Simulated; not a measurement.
# SrP2Si8Zr, a composed functional: a self-consistent calculation at fixed positions

Program: an electronic-structure code (development build), plane waves with its own PAW datasets. The cell is a known structure type with other elements put in, at an estimated volume. It was generated, and needn't be a real material.

## Input

Lengths are in Å, energies in eV and positions fractional. Keys for the starting density, mixing and convergence are left out.

```yaml
crystal:
  lattice:
    - [5.800903, 0.0, 0.0]
    - [-2.900451, 5.02373, 0.0]
    - [0.0, 0.0, 8.695513]
  atoms:
    - { symbol: Sr, position: [0.0, 0.0, 0.0] }
    - { symbol: P, position: [0.3333, 0.6667, 0.732] }
    - { symbol: P, position: [0.6667, 0.3333, 0.268] }
    - { symbol: Si, position: [0.3333, 0.6667, 0.9298] }
    - { symbol: Si, position: [0.6667, 0.3333, 0.0702] }
    - { symbol: Zr, position: [0.0, 0.0, 0.5] }
    - { symbol: Si, position: [0.1745, 0.349, 0.6655] }
    - { symbol: Si, position: [0.651, 0.8255, 0.6655] }
    - { symbol: Si, position: [0.1745, 0.8255, 0.6655] }
    - { symbol: Si, position: [0.349, 0.1745, 0.3345] }
    - { symbol: Si, position: [0.8255, 0.651, 0.3345] }
    - { symbol: Si, position: [0.8255, 0.1745, 0.3345] }
kpoints:
  mp_grid: { grid: [4, 4, 2], shift: [0.0, 0.0, 0.0] }
magnetization:
  spin_polarized: false
scf:
  occupations: { method: fermi_dirac }
  lower_state_search: "off"
hamiltonian:
  pseudopotentials: { kind: paw }
  xc: { exchange: r2scan, correlation: pbe }
basis:
  ecutwfc: 500
```

## Result

- Free energy: -14338.3586 eV per cell, -1194.8632 eV per atom (its zero depends on the PAW datasets)
- Energy extrapolated to zero smearing: -14338.2470 eV per cell
- Valence electrons: 64
- k-points at the start of the run: 14
- Spin: not polarised

Electrons near each atom are the smooth valence density's integral over a sphere (radii in Å: Sr 1.40, P 1.39, Si 1.40, Zr 1.40). The spheres may overlap, only waves up to 11 Å⁻¹ are summed, and the values aren't ionic charges.

| Atom | Electrons |
|---|---|
| Sr 1 | 7.99 |
| P 2 | 7.40 |
| P 3 | 7.40 |
| Si 4 | 3.91 |
| Si 5 | 3.91 |
| Zr 6 | 11.39 |
| Si 7 | 4.31 |
| Si 8 | 4.31 |
| Si 9 | 4.31 |
| Si 10 | 4.31 |
| Si 11 | 4.31 |
| Si 12 | 4.31 |

Long-wave Fourier components of the smooth valence density, as its integral over the cell times exp(-iG·r), in electrons:

| h k l | d, Å | Re | Im |
|---|---|---|---|
| 0 0 1 | 8.695 | -7.39 | 0.00 |
| 0 1 0 | 5.024 | 11.8 | 0.00 |
| 1 0 0 | 5.024 | 11.8 | 0.00 |
| 1 -1 0 | 5.024 | 11.8 | 0.00 |
| 0 1 1 | 4.350 | -15.1 | 0.00 |
| 0 1 -1 | 4.350 | 6.35 | 0.00 |
| 1 0 1 | 4.350 | 6.35 | 0.00 |
| 1 0 -1 | 4.350 | -15.1 | 0.00 |
| 1 -1 1 | 4.350 | -15.1 | 0.00 |
| 1 -1 -1 | 4.350 | 6.35 | 0.00 |
| 0 0 2 | 4.348 | 5.44 | 0.00 |
| 0 1 2 | 3.288 | 14.1 | 0.00 |
| 0 1 -2 | 3.288 | 11.4 | 0.00 |
| 1 0 2 | 3.288 | 11.4 | 0.00 |

This state isn't known to be the ground state.
